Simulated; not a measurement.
# Sm2Ni2Al7, PBEsol: a self-consistent calculation at fixed positions

Program: an electronic-structure code (development build), plane waves with its own PAW datasets. The cell is a crystal's, with a point defect. It was generated, and needn't be a real material.

## Input

Lengths are in Å, energies in eV and positions fractional. Keys for the starting density, mixing and convergence are left out.

```yaml
crystal:
  lattice:
    - [4.109177, 0.094209, -0.04136]
    - [1.875341, -7.765026, 0.052256]
    - [0.066765, 0.06188, -6.500861]
  atoms:
    - { symbol: Sm, position: [0.393116, 0.221198, 0.758946] }
    - { symbol: Sm, position: [0.623568, 0.760763, 0.235954] }
    - { symbol: Ni, position: [0.691437, 0.547926, 0.735673] }
    - { symbol: Ni, position: [0.246117, 0.48471, 0.240224] }
    - { symbol: Al, position: [0.847572, 0.371108, 0.459138] }
    - { symbol: Al, position: [0.800008, 0.377446, 0.043451] }
    - { symbol: Al, position: [0.152947, 0.619085, 0.578223] }
    - { symbol: Al, position: [0.593061, 0.857495, 0.765154] }
    - { symbol: Al, position: [0.387192, 0.180558, 0.224116] }
    - { symbol: Al, position: [0.97537, 0.021232, 0.02833] }
    - { symbol: Al, position: [0.942664, 0.961362, 0.46992] }
kpoints:
  mp_grid: { grid: [5, 3, 3], shift: [0.0, 0.0, 0.5] }
magnetization:
  spin_polarized: false
scf:
  occupations: { method: fermi_dirac }
  lower_state_search: "off"
hamiltonian:
  pseudopotentials: { kind: paw }
  xc: pbesol
basis:
  ecutwfc: 420
```

## Result

- Free energy: -31565.7097 eV per cell, -2869.6100 eV per atom (its zero depends on the PAW datasets)
- Energy extrapolated to zero smearing: -31564.9050 eV per cell
- Valence electrons: 89
- k-points at the start of the run: 23
- Spin: not polarised

Electrons near each atom are the smooth valence density's integral over a sphere (radii in Å: Sm 1.40, Ni 1.38, Al 1.40). The spheres may overlap, only waves up to 11 Å⁻¹ are summed, and the values aren't ionic charges.

| Atom | Electrons |
|---|---|
| Sm 1 | 13.82 |
| Sm 2 | 13.78 |
| Ni 3 | 17.87 |
| Ni 4 | 17.76 |
| Al 5 | 2.28 |
| Al 6 | 2.28 |
| Al 7 | 2.28 |
| Al 8 | 2.11 |
| Al 9 | 2.18 |
| Al 10 | 2.08 |
| Al 11 | 2.05 |

Long-wave Fourier components of the smooth valence density, as its integral over the cell times exp(-iG·r), in electrons:

| h k l | d, Å | Re | Im |
|---|---|---|---|
| 0 1 0 | 7.805 | -28.0 | 1.84 |
| 0 0 1 | 6.499 | 0.17 | -0.84 |
| 0 1 -1 | 5.040 | -12.4 | -3.74 |
| 0 1 1 | 4.950 | 16.1 | -0.04 |
| 1 0 0 | 4.016 | -19.3 | 1.54 |
| 1 1 0 | 3.927 | -16.2 | -0.29 |
| 0 2 0 | 3.902 | 7.90 | -6.47 |
| 1 0 1 | 3.453 | -16.6 | -8.02 |
| 1 1 1 | 3.382 | 14.7 | 3.25 |
| 1 0 -1 | 3.380 | 14.0 | 5.09 |
| 0 2 -1 | 3.373 | -16.7 | 2.56 |
| 1 1 -1 | 3.340 | -16.9 | -1.25 |
| 0 2 1 | 3.319 | 13.4 | -0.82 |
| 1 -1 0 | 3.297 | 19.8 | 1.89 |

This state isn't known to be the ground state.
